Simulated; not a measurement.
# Cs2I6Pt, PBE0: a self-consistent calculation at fixed positions

Program: an electronic-structure code (development build), plane waves with its own PAW datasets. The cell is a known structure type with other elements put in, then strained and with its atoms displaced. It was generated, and needn't be a real material.

## Input

Lengths are in Å, energies in eV and positions fractional. Keys for the starting density, mixing and convergence are left out.

```yaml
crystal:
  lattice:
    - [0.096001, 5.800247, 5.620166]
    - [5.733113, 0.078083, 5.638085]
    - [5.73531, 5.820362, 0.075885]
  atoms:
    - { symbol: Cs, position: [0.24361, 0.253355, 0.241609] }
    - { symbol: Cs, position: [0.757161, 0.754336, 0.742338] }
    - { symbol: I, position: [0.25849, 0.217857, 0.755945] }
    - { symbol: I, position: [0.763368, 0.745522, 0.245506] }
    - { symbol: I, position: [0.742018, 0.233497, 0.23652] }
    - { symbol: I, position: [0.226563, 0.782229, 0.771331] }
    - { symbol: I, position: [0.267176, 0.763109, 0.217934] }
    - { symbol: I, position: [0.766158, 0.217917, 0.770176] }
    - { symbol: Pt, position: [0.992197, 0.013141, 0.002952] }
kpoints:
  mp_grid: { grid: [2, 2, 2], shift: [0, 0, 0] }
magnetization:
  spin_polarized: false
scf:
  occupations: { method: cold, width: 0.1397 }
hamiltonian:
  pseudopotentials: { kind: paw }
  xc: pbe0
basis:
  ecutwfc: 420
```

## Result

The hybrid ran on the mesh above. Its free energy and density were then corrected to a 3×3×3 mesh, by adding the change that a PBE run showed between the two meshes.

- Free energy: -68979.6242 eV per cell, -7664.4027 eV per atom (its zero depends on the PAW datasets)
- Valence electrons: 138
- k-points at the start of the run: 8
- Spin: not polarised

Electrons near each atom are the smooth valence density's integral over a sphere (radii in Å: Cs 1.40, I 1.40, Pt 1.40). The spheres may overlap, only waves up to 11 Å⁻¹ are summed, and the values aren't ionic charges.

| Atom | Electrons |
|---|---|
| Cs 1 | 6.69 |
| Cs 2 | 6.69 |
| I 3 | 15.12 |
| I 4 | 15.08 |
| I 5 | 15.16 |
| I 6 | 15.13 |
| I 7 | 15.07 |
| I 8 | 15.10 |
| Pt 9 | 16.97 |

Long-wave Fourier components of the smooth valence density, as the integral over the cell of the density times exp(-iG·r), in electrons:

| h k l | d, Å | Re | Im |
|---|---|---|---|
| 1 1 1 | 6.657 | 24.4 | -0.60 |
| 0 1 0 | 6.538 | 27.4 | -0.93 |
| 0 0 1 | 6.537 | 25.2 | -0.23 |
| 1 0 0 | 6.508 | 18.3 | 0.88 |
| 1 0 1 | 5.770 | 31.8 | 1.81 |
| 0 1 1 | 5.685 | 32.0 | 6.14 |
| 1 1 0 | 5.590 | 31.0 | -1.39 |
| 1 1 2 | 4.085 | -0.79 | -0.05 |
| 2 1 1 | 4.035 | -2.77 | 6.66 |
| 1 2 1 | 4.019 | -0.57 | -3.81 |
| 1 -1 0 | 4.016 | -1.76 | -2.11 |
| 0 1 -1 | 3.995 | -1.04 | -5.64 |
| 1 0 -1 | 3.954 | -2.66 | -4.43 |
| 2 1 2 | 3.496 | 16.2 | 0.65 |

This state isn't known to be the ground state.
